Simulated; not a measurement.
# F6Ag2Cs2, r2SCAN: a self-consistent calculation at fixed positions

Program: an electronic-structure code (development build), plane waves with its own PAW datasets. The cell is a slab in vacuum. It was generated, and needn't be a real material.

## Input

Lengths are in Å, energies in eV and positions fractional. Keys for the starting density, mixing and convergence are left out.

```yaml
crystal:
  lattice:
    - [5.942416, 0.0, 0.0]
    - [-3.087184, -5.55178, 0.0]
    - [0.0, 0.0, 21.31427051]
  atoms:
    - { symbol: F, position: [0.441241, 0.004787, 0.59643718] }
    - { symbol: F, position: [0.931447, 0.564416, 0.5945031] }
    - { symbol: F, position: [0.099688, 0.392041, 0.46547079] }
    - { symbol: F, position: [0.632246, 0.858008, 0.45810096] }
    - { symbol: Ag, position: [0.276077, 0.73126, 0.53114284] }
    - { symbol: Ag, position: [0.928327, 0.035607, 0.39879385] }
    - { symbol: Cs, position: [0.915905, 0.029529, 0.60120615] }
    - { symbol: Cs, position: [0.62014, 0.380972, 0.44978129] }
    - { symbol: F, position: [0.433478, 0.540291, 0.59622725] }
    - { symbol: F, position: [0.109249, 0.815536, 0.4565136] }
kpoints:
  mp_grid: { grid: [4, 3, 1], shift: [0.5, 0.0, 0.0] }
magnetization:
  spin_polarized: false
scf:
  occupations: { method: fermi_dirac }
  lower_state_search: "off"
hamiltonian:
  pseudopotentials: { kind: paw }
  xc: r2scan
efield:
  axis: 3
  dipole_correction: true
basis:
  ecutwfc: 500
```

## Result

- Free energy: -31436.8501 eV per cell, -3143.6850 eV per atom (its zero depends on the PAW datasets)
- Energy extrapolated to zero smearing: -31436.7401 eV per cell
- Valence electrons: 98
- k-points at the start of the run: 6
- Spin: not polarised

Electrons near each atom are the smooth valence density's integral over a sphere (radii in Å: F 0.96, Ag 1.40, Cs 1.40). The spheres may overlap, only waves up to 11 Å⁻¹ are summed, and the values aren't ionic charges.

| Atom | Electrons |
|---|---|
| F 1 | 6.63 |
| F 2 | 6.58 |
| F 3 | 6.65 |
| F 4 | 6.70 |
| Ag 5 | 17.79 |
| Ag 6 | 17.90 |
| Cs 7 | 6.69 |
| Cs 8 | 6.68 |
| F 9 | 6.56 |
| F 10 | 6.68 |

Long-wave Fourier components of the smooth valence density, as its integral over the cell times exp(-iG·r), in electrons:

| h k l | d, Å | Re | Im |
|---|---|---|---|
| 0 0 1 | 21.314 | -86.6 | 1.78 |
| 0 0 2 | 10.657 | 56.9 | -2.00 |
| 0 0 3 | 7.105 | -20.7 | -0.02 |
| 0 1 0 | 5.552 | 11.4 | 18.5 |
| 0 1 1 | 5.372 | -14.2 | -27.1 |
| 0 1 -1 | 5.372 | -2.08 | -9.24 |
| 0 0 4 | 5.329 | -9.47 | 3.70 |
| 1 -1 0 | 5.285 | -5.74 | 15.8 |
| 1 0 0 | 5.194 | 12.6 | -7.22 |
| 1 -1 1 | 5.129 | 12.1 | -24.0 |
| 1 -1 -1 | 5.129 | 3.53 | -3.31 |
| 1 0 1 | 5.046 | -2.59 | -1.15 |
| 1 0 -1 | 5.046 | -17.3 | 18.3 |
| 0 1 2 | 4.924 | 10.6 | 31.7 |

This state isn't known to be the ground state.
